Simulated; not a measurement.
# YbSb, r2SCAN: a self-consistent calculation at fixed positions

Program: an electronic-structure code (development build), plane waves with its own PAW datasets. The cell is a known structure type with other elements put in, then strained and with its atoms displaced. It was generated, and needn't be a real material.

## Input

Lengths are in Å, energies in eV and positions fractional. Keys for the starting density, mixing and convergence are left out.

```yaml
crystal:
  lattice:
    - [0.136995, 3.098127, 3.21178]
    - [2.979279, 0.208669, 3.140106]
    - [3.02464, 3.071814, 0.163308]
  atoms:
    - { symbol: Yb, position: [0.033749, 0.964472, 0.989686] }
    - { symbol: Sb, position: [0.511505, 0.490545, 0.485364] }
kpoints:
  mp_grid: { grid: [5, 5, 5], shift: [0.0, 0.5, 0.5] }
magnetization:
  spin_polarized: false
scf:
  occupations: { method: fermi_dirac }
  lower_state_search: standard
hamiltonian:
  pseudopotentials: { kind: paw }
  xc: r2scan
basis:
  ecutwfc: 500
```

## Result

- Free energy: -20306.9390 eV per cell, -10153.4695 eV per atom (its zero depends on the PAW datasets)
- Energy extrapolated to zero smearing: -20306.8705 eV per cell
- Valence electrons: 39
- k-points at the start of the run: 63
- Spin: not polarised

Electrons near each atom are the smooth valence density's integral over a sphere (radii in Å: Yb 1.40, Sb 1.40). The spheres may overlap, only waves up to 11 Å⁻¹ are summed, and the values aren't ionic charges.

| Atom | Electrons |
|---|---|
| Yb 1 | 22.07 |
| Sb 2 | 13.37 |

Long-wave Fourier components of the smooth valence density, as the integral over the cell of the density times exp(-iG·r), in electrons:

| h k l | d, Å | Re | Im |
|---|---|---|---|
| 1 1 1 | 3.660 | 7.78 | 0.56 |
| 1 0 0 | 3.439 | 7.34 | -3.01 |
| 0 0 1 | 3.412 | 7.71 | 0.23 |
| 0 1 0 | 3.336 | 7.24 | 3.28 |
| 1 1 0 | 3.086 | 25.8 | 0.07 |
| 1 0 1 | 2.970 | 25.0 | -2.21 |
| 0 1 1 | 2.929 | 24.1 | 5.89 |
| 2 1 1 | 2.226 | 19.7 | -1.75 |
| 1 2 1 | 2.154 | 18.5 | 4.65 |
| 1 1 2 | 2.151 | 18.9 | 2.86 |
| 1 0 -1 | 2.096 | 18.1 | -4.42 |
| 0 1 -1 | 2.063 | 18.2 | 1.74 |
| 1 -1 0 | 2.026 | 16.8 | -5.86 |
| 2 2 1 | 1.913 | 5.89 | 0.63 |

This state isn't known to be the ground state.
